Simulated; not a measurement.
# TeNa2, a composed functional: a self-consistent calculation at fixed positions

Program: an electronic-structure code (development build), plane waves with its own PAW datasets. The cell is disordered. It was generated, and needn't be a real material.

## Input

Lengths are in Å, energies in eV and positions fractional. Keys for the starting density, mixing and convergence are left out.

```yaml
crystal:
  lattice:
    - [4.490178, 1.902537, -0.471208]
    - [-1.839911, 3.768665, 1.606664]
    - [1.195321, -3.532951, 3.556293]
  atoms:
    - { symbol: Te, position: [0.055083, 0.147732, 0.096827] }
    - { symbol: Na, position: [0.341517, 0.506995, 0.767335] }
    - { symbol: Na, position: [0.708585, 0.880159, 0.452983] }
kpoints:
  mp_grid: { grid: [4, 5, 4], shift: [0.5, 0.0, 0.5] }
magnetization:
  spin_polarized: false
scf:
  occupations: { method: fermi_dirac, width: 0.0443 }
  lower_state_search: "off"
hamiltonian:
  pseudopotentials: { kind: paw }
  xc: { exchange: r2scan, correlation: pbe }
basis:
  ecutwfc: 500
```

## Result

- Free energy: -9974.3379 eV per cell, -3324.7793 eV per atom (its zero depends on the PAW datasets)
- Energy extrapolated to zero smearing: -9974.3379 eV per cell
- Valence electrons: 34
- k-points at the start of the run: 40
- Spin: not polarised

Electrons near each atom are the smooth valence density's integral over a sphere (radii in Å: Te 1.40, Na 1.40). The spheres may overlap, only waves up to 11 Å⁻¹ are summed, and the values aren't ionic charges.

| Atom | Electrons |
|---|---|
| Te 1 | 14.12 |
| Na 2 | 8.19 |
| Na 3 | 8.15 |

Long-wave Fourier components of the smooth valence density, as its integral over the cell times exp(-iG·r), in electrons:

| h k l | d, Å | Re | Im |
|---|---|---|---|
| 1 0 0 | 4.809 | 6.16 | -3.47 |
| 0 0 1 | 4.599 | 4.04 | -1.96 |
| 0 1 -1 | 4.026 | 4.14 | 0.37 |
| 0 1 0 | 4.023 | 5.09 | -4.09 |
| 1 0 -1 | 3.653 | 3.95 | -1.09 |
| 1 -1 0 | 3.342 | 15.3 | 17.7 |
| 1 1 -1 | 3.088 | 17.8 | -14.2 |
| 1 -1 1 | 3.086 | 2.80 | -2.84 |
| 1 0 1 | 3.070 | 14.2 | -17.7 |
| 1 1 0 | 2.880 | 0.85 | 0.28 |
| 0 1 -2 | 2.530 | 19.7 | 4.29 |
| 0 1 1 | 2.528 | -3.76 | -19.3 |
| 1 -1 -1 | 2.435 | 4.01 | 0.17 |
| 2 0 0 | 2.405 | -2.05 | -2.20 |

This state isn't known to be the ground state.
